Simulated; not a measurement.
# Lu2Si2Al, a composed functional: a self-consistent calculation at fixed positions

Program: an electronic-structure code (development build), plane waves with its own PAW datasets. The cell is strained, with displaced atoms. It was generated, and needn't be a real material.

## Input

Lengths are in Å, energies in eV and positions fractional. Keys for the starting density, mixing and convergence are left out.

```yaml
crystal:
  lattice:
    - [-0.021044, -0.001594, 3.991869]
    - [4.135909, -2.838005, 1.97493]
    - [4.155425, 2.835733, -2.019195]
  atoms:
    - { symbol: Lu, position: [0.514804, 0.703365, 0.718888] }
    - { symbol: Lu, position: [0.497708, 0.291677, 0.291814] }
    - { symbol: Si, position: [0.815394, 0.710178, 0.313198] }
    - { symbol: Si, position: [0.226023, 0.284842, 0.705805] }
    - { symbol: Al, position: [0.997412, 0.00532, 0.004419] }
kpoints:
  mp_grid: { grid: [6, 4, 4], shift: [0.5, 0.5, 0.0] }
magnetization:
  spin_polarized: false
scf:
  occupations: { method: fermi_dirac }
  lower_state_search: "off"
hamiltonian:
  pseudopotentials: { kind: paw }
  xc: { exchange: r2scan, correlation: pbesol }
basis:
  ecutwfc: 500
```

## Result

- Free energy: -31339.6249 eV per cell, -6267.9250 eV per atom (its zero depends on the PAW datasets)
- Energy extrapolated to zero smearing: -31339.5936 eV per cell
- Valence electrons: 61
- k-points at the start of the run: 48
- Spin: not polarised

Electrons near each atom are the smooth valence density's integral over a sphere (radii in Å: Lu 1.40, Si 1.40, Al 1.40). The spheres may overlap, only waves up to 11 Å⁻¹ are summed, and the values aren't ionic charges.

| Atom | Electrons |
|---|---|
| Lu 1 | 22.96 |
| Lu 2 | 22.96 |
| Si 3 | 3.66 |
| Si 4 | 3.68 |
| Al 5 | 2.19 |

Long-wave Fourier components of the smooth valence density, as its integral over the cell times exp(-iG·r), in electrons:

| h k l | d, Å | Re | Im |
|---|---|---|---|
| 0 1 0 | 4.683 | -11.1 | -0.25 |
| 0 0 1 | 4.680 | -9.58 | 0.37 |
| 0 1 1 | 4.146 | -29.7 | 0.36 |
| 1 0 -1 | 3.612 | 8.11 | 0.24 |
| 1 1 0 | 3.582 | 5.95 | 0.19 |
| 1 1 -1 | 3.266 | -34.5 | -0.40 |
| 1 0 0 | 3.263 | -34.4 | 1.32 |
| 0 1 -1 | 2.836 | 31.9 | 1.49 |
| 1 0 -2 | 2.576 | 27.8 | 0.77 |
| 1 -1 -1 | 2.575 | 26.7 | -0.57 |
| 1 2 0 | 2.555 | 27.5 | -0.25 |
| 1 1 1 | 2.553 | 28.3 | -1.68 |
| 0 2 1 | 2.485 | 21.3 | -0.06 |
| 0 1 2 | 2.484 | 19.9 | -1.00 |

This state isn't known to be the ground state.
